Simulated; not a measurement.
# Y2Rb2S4, r2SCAN: a self-consistent calculation at fixed positions

Program: an electronic-structure code (development build), plane waves with its own PAW datasets. The cell is a slab in vacuum. It was generated, and needn't be a real material.

## Input

Lengths are in Å, energies in eV and positions fractional. Keys for the starting density, mixing and convergence are left out.

```yaml
crystal:
  lattice:
    - [4.096025, 0.0, 0.0]
    - [-0.070382, 8.022388, 0.0]
    - [0.0, 0.0, 17.247151]
  atoms:
    - { symbol: "Y", position: [0.586558, 0.526275, 0.047344] }
    - { symbol: "Y", position: [0.145875, 0.654124, 0.238439] }
    - { symbol: Rb, position: [0.148648, 0.040479, 0.047733] }
    - { symbol: Rb, position: [0.619249, 0.169656, 0.233845] }
    - { symbol: S, position: [0.126226, 0.404284, 0.139072] }
    - { symbol: S, position: [0.625433, 0.538423, 0.333511] }
    - { symbol: S, position: [0.620922, 0.792778, 0.153892] }
    - { symbol: S, position: [0.184697, 0.922017, 0.34621] }
kpoints:
  mp_grid: { grid: [5, 3, 1], shift: [0.5, 0.0, 0.0] }
magnetization:
  spin_polarized: false
scf:
  occupations: { method: fermi_dirac }
  lower_state_search: "off"
hamiltonian:
  pseudopotentials: { kind: paw }
  xc: r2scan
basis:
  ecutwfc: 500
```

## Result

- Free energy: -17906.8833 eV per cell, -2238.3604 eV per atom (its zero depends on the PAW datasets)
- Energy extrapolated to zero smearing: -17906.7564 eV per cell
- Valence electrons: 64
- k-points at the start of the run: 8
- Spin: not polarised

Electrons near each atom are the smooth valence density's integral over a sphere (radii in Å: Y 1.40, Rb 1.40, S 1.32). The spheres may overlap, only waves up to 11 Å⁻¹ are summed, and the values aren't ionic charges.

| Atom | Electrons |
|---|---|
| Y 1 | 8.68 |
| Y 2 | 8.82 |
| Rb 3 | 7.46 |
| Rb 4 | 7.48 |
| S 5 | 5.43 |
| S 6 | 5.14 |
| S 7 | 5.37 |
| S 8 | 4.99 |

Long-wave Fourier components of the smooth valence density, as its integral over the cell times exp(-iG·r), in electrons:

| h k l | d, Å | Re | Im |
|---|---|---|---|
| 0 0 1 | 17.247 | 20.6 | -44.3 |
| 0 0 2 | 8.624 | -10.5 | -13.5 |
| 0 1 0 | 8.022 | -7.19 | 6.83 |
| 0 1 1 | 7.274 | 2.13 | 3.39 |
| 0 1 -1 | 7.274 | -10.0 | -6.40 |
| 0 1 2 | 5.874 | -0.70 | -0.37 |
| 0 1 -2 | 5.874 | 3.00 | -7.43 |
| 0 0 3 | 5.749 | 6.07 | -2.01 |
| 0 1 3 | 4.673 | -0.33 | 1.48 |
| 0 1 -3 | 4.673 | 1.46 | 0.80 |
| 0 0 4 | 4.312 | 4.88 | -9.88 |
| 1 0 0 | 4.096 | -3.65 | -3.68 |
| 0 2 0 | 4.011 | 9.50 | -8.84 |
| 1 0 1 | 3.985 | -4.03 | 1.36 |

This state isn't known to be the ground state.
